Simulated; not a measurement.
# B6C4Ta2, r2SCAN: a self-consistent calculation at fixed positions

Program: an electronic-structure code (development build), plane waves with its own PAW datasets. The cell is a known structure type with other elements put in, then strained and with its atoms displaced. It was generated, and needn't be a real material.

## Input

Lengths are in Å, energies in eV and positions fractional. Keys for the starting density, mixing and convergence are left out.

```yaml
crystal:
  lattice:
    - [1.37085, 2.284885, -0.001956]
    - [-1.376316, 2.28804, 0.015442]
    - [-0.106071, 0.047473, 16.407736]
  atoms:
    - { symbol: B, position: [0.044427, 0.026513, 0.003679] }
    - { symbol: B, position: [0.991557, 0.045201, 0.497418] }
    - { symbol: C, position: [0.357281, 0.429388, 0.577512] }
    - { symbol: C, position: [0.714317, 0.646638, 0.068893] }
    - { symbol: C, position: [0.35199, 0.351019, 0.936338] }
    - { symbol: C, position: [0.653627, 0.619639, 0.425146] }
    - { symbol: B, position: [0.377233, 0.356415, 0.12441] }
    - { symbol: B, position: [0.715149, 0.658613, 0.624591] }
    - { symbol: B, position: [0.345057, 0.282415, 0.368049] }
    - { symbol: B, position: [0.696337, 0.69422, 0.873286] }
    - { symbol: Ta, position: [0.93333, 0.017624, 0.261733] }
    - { symbol: Ta, position: [0.99052, 0.987785, 0.750613] }
kpoints:
  mp_grid: { grid: [8, 7, 2], shift: [0.5, 0.0, 0.5] }
magnetization:
  spin_polarized: false
scf:
  occupations: { method: fermi_dirac }
  lower_state_search: "off"
hamiltonian:
  pseudopotentials: { kind: paw }
  xc: r2scan
total_charge: 1
basis:
  ecutwfc: 500
```

## Result

- Free energy: -21833.1627 eV per cell, -1819.4302 eV per atom (its zero depends on the PAW datasets)
- Energy extrapolated to zero smearing: -21833.1095 eV per cell
- Valence electrons: 59
- k-points at the start of the run: 56
- Spin: not polarised

Electrons near each atom are the smooth valence density's integral over a sphere (radii in Å: B 1.15, C 1.06, Ta 1.40). The spheres may overlap, only waves up to 11 Å⁻¹ are summed, and the values aren't ionic charges.

| Atom | Electrons |
|---|---|
| B 1 | 2.86 |
| B 2 | 2.56 |
| C 3 | 3.98 |
| C 4 | 3.98 |
| C 5 | 3.82 |
| C 6 | 3.87 |
| B 7 | 2.85 |
| B 8 | 3.24 |
| B 9 | 3.16 |
| B 10 | 2.78 |
| Ta 11 | 11.67 |
| Ta 12 | 11.56 |

Long-wave Fourier components of the smooth valence density, as its integral over the cell times exp(-iG·r), in electrons:

| h k l | d, Å | Re | Im |
|---|---|---|---|
| 0 0 1 | 16.407 | -0.60 | -0.20 |
| 0 0 2 | 8.203 | -9.01 | 1.53 |
| 0 0 3 | 5.469 | 3.60 | -0.42 |
| 0 0 4 | 4.102 | 10.8 | -3.20 |
| 0 0 5 | 3.281 | -1.38 | 0.41 |
| 0 0 6 | 2.734 | -16.4 | 3.32 |
| 0 1 0 | 2.357 | 4.28 | -0.06 |
| 1 0 0 | 2.352 | 5.23 | 2.72 |
| 0 0 7 | 2.344 | 2.18 | -0.86 |
| 0 1 1 | 2.338 | -0.79 | -0.34 |
| 1 0 -1 | 2.331 | -1.90 | -0.72 |
| 0 1 -1 | 2.329 | 1.30 | 0.06 |
| 1 0 1 | 2.326 | 2.11 | 0.42 |
| 1 1 0 | 2.286 | 6.62 | 2.01 |

This state isn't known to be the ground state.
